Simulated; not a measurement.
# Mn2Hg2, a composed functional: a self-consistent calculation at fixed positions

Program: an electronic-structure code (development build), plane waves with its own PAW datasets. The cell is a known structure type with other elements put in, then strained and with its atoms displaced. It was generated, and needn't be a real material.

## Input

Lengths are in Å, energies in eV and positions fractional. Keys for the starting density, mixing and convergence are left out.

```yaml
crystal:
  lattice:
    - [4.165175, -0.04854, 0.002039]
    - [-2.124625, 3.573909, -0.025474]
    - [0.002902, -0.04019, 5.93985]
  atoms:
    - { symbol: Mn, position: [0.986181, 0.975795, 0.992224] }
    - { symbol: Mn, position: [0.993119, 0.005964, 0.487583] }
    - { symbol: Hg, position: [0.350761, 0.667479, 0.24859] }
    - { symbol: Hg, position: [0.653076, 0.343886, 0.736933] }
kpoints:
  mp_grid: { grid: [5, 5, 3], shift: [0.5, 0.5, 0.0] }
magnetization:
  spin_polarized: false
scf:
  occupations: { method: gaussian, width: 0.1844 }
  lower_state_search: "off"
hamiltonian:
  pseudopotentials: { kind: paw }
  xc: { exchange: { slater: 0.52, rpw86: 0.48 }, correlation: lyp }
basis:
  ecutwfc: 420
```

## Result

- Free energy: -35003.3747 eV per cell, -8750.8437 eV per atom (its zero depends on the PAW datasets)
- Energy extrapolated to zero smearing: -35003.2353 eV per cell
- Valence electrons: 70
- k-points at the start of the run: 38
- Spin: not polarised

Electrons near each atom are the smooth valence density's integral over a sphere (radii in Å: Mn 1.40, Hg 1.40). The spheres may overlap, only waves up to 11 Å⁻¹ are summed, and the values aren't ionic charges.

| Atom | Electrons |
|---|---|
| Mn 1 | 14.09 |
| Mn 2 | 14.14 |
| Hg 3 | 18.63 |
| Hg 4 | 18.62 |

Long-wave Fourier components of the smooth valence density, as its integral over the cell times exp(-iG·r), in electrons:

| h k l | d, Å | Re | Im |
|---|---|---|---|
| 0 0 1 | 5.939 | -1.26 | -0.45 |
| 1 -1 0 | 3.629 | 11.9 | -0.09 |
| 1 0 0 | 3.555 | 6.26 | 1.69 |
| 0 1 0 | 3.549 | 7.74 | 1.84 |
| 1 -1 1 | 3.107 | 24.0 | -0.20 |
| 1 -1 -1 | 3.086 | -23.2 | -0.72 |
| 0 1 -1 | 3.065 | -20.9 | 4.01 |
| 1 0 -1 | 3.059 | 21.0 | -0.45 |
| 1 0 1 | 3.042 | -19.9 | -0.51 |
| 0 1 1 | 3.028 | 21.6 | 1.86 |
| 0 0 2 | 2.970 | -4.25 | 0.36 |
| 1 -1 2 | 2.307 | 22.8 | 2.97 |
| 0 1 -2 | 2.293 | 27.8 | -2.55 |
| 1 -1 -2 | 2.290 | 25.3 | -2.59 |

This state isn't known to be the ground state.
